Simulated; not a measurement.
# K6P2, revPBE: a self-consistent calculation at fixed positions

Program: an electronic-structure code (development build), plane waves with its own PAW datasets. The cell is a known structure type with other elements put in, at an estimated volume. It was generated, and needn't be a real material.

## Input

Lengths are in Å, energies in eV and positions fractional. Keys for the starting density, mixing and convergence are left out.

```yaml
crystal:
  lattice:
    - [2.91098, 5.041959, 0.0]
    - [-2.91098, 5.041959, 0.0]
    - [0.0, 0.0, 10.332826]
  atoms:
    - { symbol: K, position: [0.0, 0.0, 0.25] }
    - { symbol: K, position: [0.0, 0.0, 0.75] }
    - { symbol: K, position: [0.3333, 0.3334, 0.58062] }
    - { symbol: K, position: [0.6666, 0.6667, 0.08062] }
    - { symbol: K, position: [0.3333, 0.3334, 0.91938] }
    - { symbol: K, position: [0.6667, 0.6667, 0.41938] }
    - { symbol: P, position: [0.3333, 0.3334, 0.25] }
    - { symbol: P, position: [0.6666, 0.6667, 0.75] }
kpoints:
  mp_grid: { grid: [4, 4, 2], shift: [0.0, 0.0, 0.5] }
magnetization:
  spin_polarized: false
scf:
  occupations: { method: fermi_dirac, width: 0.1264 }
  lower_state_search: "off"
hamiltonian:
  pseudopotentials: { kind: paw }
  xc: revpbe
basis:
  ecutwfc: 420
```

## Result

- Free energy: -10762.9325 eV per cell, -1345.3666 eV per atom (its zero depends on the PAW datasets)
- Energy extrapolated to zero smearing: -10762.9153 eV per cell
- Valence electrons: 64
- k-points at the start of the run: 16
- Spin: not polarised

Electrons near each atom are the smooth valence density's integral over a sphere (radii in Å: K 1.40, P 1.39). The spheres may overlap, only waves up to 11 Å⁻¹ are summed, and the values aren't ionic charges.

| Atom | Electrons |
|---|---|
| K 1 | 7.85 |
| K 2 | 7.85 |
| K 3 | 7.83 |
| K 4 | 7.83 |
| K 5 | 7.83 |
| K 6 | 7.83 |
| P 7 | 4.18 |
| P 8 | 4.18 |

Long-wave Fourier components of the smooth valence density, as its integral over the cell times exp(-iG·r), in electrons:

| h k l | d, Å | Re | Im |
|---|---|---|---|
| 0 0 2 | 5.166 | -7.32 | 0.00 |
| 0 1 0 | 5.042 | -3.99 | 0.01 |
| 1 0 0 | 5.042 | -3.98 | 0.00 |
| 1 1 0 | 5.042 | -3.98 | 0.00 |
| 0 1 1 | 4.531 | 5.01 | 0.00 |
| 0 1 -1 | 4.531 | -5.01 | 0.00 |
| 1 0 1 | 4.531 | 5.00 | 0.00 |
| 1 0 -1 | 4.531 | -5.01 | 0.00 |
| 1 1 1 | 4.531 | -5.00 | 0.00 |
| 1 1 -1 | 4.531 | 5.01 | 0.00 |
| 0 1 2 | 3.608 | -15.4 | 0.00 |
| 0 1 -2 | 3.608 | -15.4 | 0.00 |
| 1 0 2 | 3.608 | -15.4 | 0.00 |
| 1 0 -2 | 3.608 | -15.4 | 0.00 |

This state isn't known to be the ground state.
